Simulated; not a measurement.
# CaSb2O6, r2SCAN: a self-consistent calculation at fixed positions

Program: an electronic-structure code (development build), plane waves with its own PAW datasets. The cell is a known structure type with other elements put in, at an estimated volume. It was generated, and needn't be a real material.

## Input

Lengths are in Å, energies in eV and positions fractional. Keys for the starting density, mixing and convergence are left out.

```yaml
crystal:
  lattice:
    - [2.612465, 4.52492, 0.0]
    - [-2.612465, 4.52492, 0.0]
    - [0.0, 0.0, 5.317589]
  atoms:
    - { symbol: Ca, position: [0.0, 0.0, 0.0] }
    - { symbol: Sb, position: [0.33333, 0.33334, 0.5] }
    - { symbol: Sb, position: [0.66667, 0.66666, 0.5] }
    - { symbol: O, position: [0.3798, 0.6202, 0.3035] }
    - { symbol: O, position: [0.0, 0.3798, 0.3035] }
    - { symbol: O, position: [0.6202, 0.0, 0.3035] }
    - { symbol: O, position: [0.0, 0.6202, 0.6965] }
    - { symbol: O, position: [0.6202, 0.3798, 0.6965] }
    - { symbol: O, position: [0.3798, 0.0, 0.6965] }
kpoints:
  mp_grid: { grid: [4, 4, 4], shift: [0.0, 0.0, 0.0] }
magnetization:
  spin_polarized: false
scf:
  occupations: { method: fermi_dirac }
  lower_state_search: "off"
hamiltonian:
  pseudopotentials: { kind: paw }
  xc: r2scan
basis:
  ecutwfc: 500
```

## Result

- Free energy: -18233.7310 eV per cell, -2025.9701 eV per atom (its zero depends on the PAW datasets)
- Energy extrapolated to zero smearing: -18233.7310 eV per cell
- Valence electrons: 76
- k-points at the start of the run: 13
- Spin: not polarised

Electrons near each atom are the smooth valence density's integral over a sphere (radii in Å: Ca 1.40, Sb 1.40, O 0.95). The spheres may overlap, only waves up to 11 Å⁻¹ are summed, and the values aren't ionic charges.

| Atom | Electrons |
|---|---|
| Ca 1 | 8.24 |
| Sb 2 | 14.34 |
| Sb 3 | 14.34 |
| O 4 | 5.86 |
| O 5 | 5.86 |
| O 6 | 5.86 |
| O 7 | 5.86 |
| O 8 | 5.86 |
| O 9 | 5.86 |

Long-wave Fourier components of the smooth valence density, as its integral over the cell times exp(-iG·r), in electrons:

| h k l | d, Å | Re | Im |
|---|---|---|---|
| 0 0 1 | 5.318 | -27.2 | 0.00 |
| 0 1 0 | 4.525 | -8.84 | 0.00 |
| 1 0 0 | 4.525 | -8.84 | 0.00 |
| 1 1 0 | 4.525 | -8.84 | 0.00 |
| 0 1 1 | 3.446 | 17.2 | 0.00 |
| 0 1 -1 | 3.446 | 17.2 | 0.00 |
| 1 0 1 | 3.446 | 17.2 | 0.00 |
| 1 0 -1 | 3.446 | 17.2 | 0.00 |
| 1 1 1 | 3.446 | 17.2 | 0.00 |
| 1 1 -1 | 3.446 | 17.2 | 0.00 |
| 0 0 2 | 2.659 | 1.40 | 0.00 |
| 1 2 0 | 2.612 | 8.96 | 0.00 |
| 1 -1 0 | 2.612 | 8.96 | 0.00 |
| 2 1 0 | 2.612 | 8.96 | 0.00 |

This state isn't known to be the ground state.
